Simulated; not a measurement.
# Se2K3NaO8, r2SCAN: a self-consistent calculation at fixed positions

Program: an electronic-structure code (development build), plane waves with its own PAW datasets. The cell is strained, with displaced atoms. It was generated, and needn't be a real material.

## Input

Lengths are in Å, energies in eV and positions fractional. Keys for the starting density, mixing and convergence are left out.

```yaml
crystal:
  lattice:
    - [6.072905, -0.012522, 0.034633]
    - [-3.047297, 5.284257, 0.035798]
    - [0.044286, 0.078424, 7.884148]
  atoms:
    - { symbol: Se, position: [0.361572, 0.646349, 0.292757] }
    - { symbol: Se, position: [0.638151, 0.301146, 0.72608] }
    - { symbol: K, position: [0.266973, 0.633571, 0.802881] }
    - { symbol: K, position: [0.694055, 0.35048, 0.185889] }
    - { symbol: K, position: [0.073007, 0.031028, 0.490404] }
    - { symbol: Na, position: [0.024952, 0.036312, 0.993692] }
    - { symbol: O, position: [0.374836, 0.715147, 0.485662] }
    - { symbol: O, position: [0.666425, 0.341406, 0.509856] }
    - { symbol: O, position: [0.161159, 0.372532, 0.225166] }
    - { symbol: O, position: [0.600908, 0.770477, 0.159621] }
    - { symbol: O, position: [0.213985, 0.860538, 0.167877] }
    - { symbol: O, position: [0.378704, 0.204761, 0.812987] }
    - { symbol: O, position: [0.85071, 0.606315, 0.817781] }
    - { symbol: O, position: [0.769286, 0.103993, 0.795908] }
kpoints:
  mp_grid: { grid: [4, 4, 3], shift: [0.0, 0.0, 0.0] }
magnetization:
  spin_polarized: false
scf:
  occupations: { method: tetrahedron }
  lower_state_search: "off"
hamiltonian:
  pseudopotentials: { kind: paw }
  xc: r2scan
basis:
  ecutwfc: 500
```

## Result

- Free energy: -21617.0185 eV per cell, -1544.0728 eV per atom (its zero depends on the PAW datasets)
- Valence electrons: 116
- k-points at the start of the run: 26
- Spin: not polarised

Electrons near each atom are the smooth valence density's integral over a sphere (radii in Å: Se 1.40, K 1.40, Na 1.40, O 0.95). The spheres may overlap, only waves up to 11 Å⁻¹ are summed, and the values aren't ionic charges.

| Atom | Electrons |
|---|---|
| Se 1 | 17.98 |
| Se 2 | 17.53 |
| K 3 | 7.86 |
| K 4 | 7.83 |
| K 5 | 7.79 |
| Na 6 | 8.24 |
| O 7 | 5.85 |
| O 8 | 5.68 |
| O 9 | 5.85 |
| O 10 | 5.79 |
| O 11 | 5.49 |
| O 12 | 5.97 |
| O 13 | 5.63 |
| O 14 | 5.60 |

Long-wave Fourier components of the smooth valence density, as its integral over the cell times exp(-iG·r), in electrons:

| h k l | d, Å | Re | Im |
|---|---|---|---|
| 0 0 1 | 7.883 | 1.80 | 0.72 |
| 0 1 0 | 5.277 | -8.85 | -4.16 |
| 1 -1 0 | 5.273 | -9.04 | -0.62 |
| 1 0 0 | 5.254 | -13.4 | -4.53 |
| 0 1 1 | 4.426 | 28.1 | 4.70 |
| 1 0 1 | 4.412 | -11.0 | 3.55 |
| 1 -1 -1 | 4.383 | -18.0 | 4.08 |
| 1 -1 1 | 4.383 | 29.0 | -6.61 |
| 0 1 -1 | 4.345 | -15.7 | -3.88 |
| 1 0 -1 | 4.332 | 28.8 | 1.45 |
| 0 0 2 | 3.941 | -28.7 | 3.14 |
| 0 1 2 | 3.189 | 16.7 | 0.38 |
| 1 0 2 | 3.183 | 28.3 | 0.18 |
| 1 -1 -2 | 3.157 | 27.9 | -4.63 |

This state isn't known to be the ground state.
